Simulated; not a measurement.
# Pb3Ce, r2SCAN: a self-consistent calculation at fixed positions

Program: an electronic-structure code (development build), plane waves with its own PAW datasets. The cell is strained, with displaced atoms. It was generated, and needn't be a real material.

## Input

Lengths are in Å, energies in eV and positions fractional. Keys for the starting density, mixing and convergence are left out.

```yaml
crystal:
  lattice:
    - [4.938453, 0.023447, 0.035675]
    - [0.023447, 4.814239, 0.007899]
    - [0.035675, 0.007899, 4.926846]
  atoms:
    - { symbol: Pb, position: [0.058071, 0.430589, 0.50571] }
    - { symbol: Pb, position: [0.490782, 0.99854, 0.506883] }
    - { symbol: Pb, position: [0.503359, 0.560783, 0.974076] }
    - { symbol: Ce, position: [0.002288, 0.994506, 0.95943] }
kpoints:
  mp_grid: { grid: [4, 4, 4], shift: [0.5, 0.0, 0.0] }
magnetization:
  spin_polarized: true
scf:
  occupations: { method: fermi_dirac, width: 0.0753 }
hamiltonian:
  pseudopotentials: { kind: paw }
  xc: r2scan
basis:
  ecutwfc: 500
```

## Result

- Free energy: -42353.5850 eV per cell, -10588.3962 eV per atom (its zero depends on the PAW datasets)
- Energy extrapolated to zero smearing: -42353.5523 eV per cell
- Valence electrons: 54
- k-points at the start of the run: 32
- Spin: collinear
- Total spin moment of the cell: about 1.2 μB

Electrons near each atom are the smooth valence density's integral over a sphere (radii in Å: Pb 1.40, Ce 1.40). The spheres may overlap, only waves up to 11 Å⁻¹ are summed, and the values aren't ionic charges. The spin moments are the program's own, from other spheres that don't overlap.

| Atom | Electrons | Spin moment, μB |
|---|---|---|
| Pb 1 | 12.12 | 0.01 |
| Pb 2 | 12.13 | 0.01 |
| Pb 3 | 12.10 | 0.01 |
| Ce 4 | 9.36 | 1.04 |

Long-wave Fourier components of the smooth valence density, as its integral over the cell times exp(-iG·r), in electrons:

| h k l | d, Å | Re | Im |
|---|---|---|---|
| 1 0 0 | 4.938 | -3.43 | -4.37 |
| 0 0 1 | 4.926 | -3.12 | 4.66 |
| 0 1 0 | 4.814 | -0.98 | -0.16 |
| 1 0 1 | 3.513 | -2.38 | 3.68 |
| 1 1 0 | 3.464 | -3.67 | -4.46 |
| 1 0 -1 | 3.463 | -2.66 | 3.65 |
| 0 1 1 | 3.449 | -3.69 | 7.12 |
| 0 1 -1 | 3.438 | -2.87 | 6.60 |
| 1 -1 0 | 3.431 | -1.01 | 8.43 |
| 1 1 1 | 2.850 | 25.1 | -0.11 |
| 1 -1 1 | 2.826 | 21.8 | -0.81 |
| 1 1 -1 | 2.817 | 23.7 | -3.20 |
| 1 -1 -1 | 2.805 | 22.6 | -4.05 |
| 2 0 0 | 2.469 | 19.2 | -3.66 |

This state isn't known to be the ground state. An open f shell has many self-consistent states, and a run often ends in a higher one.
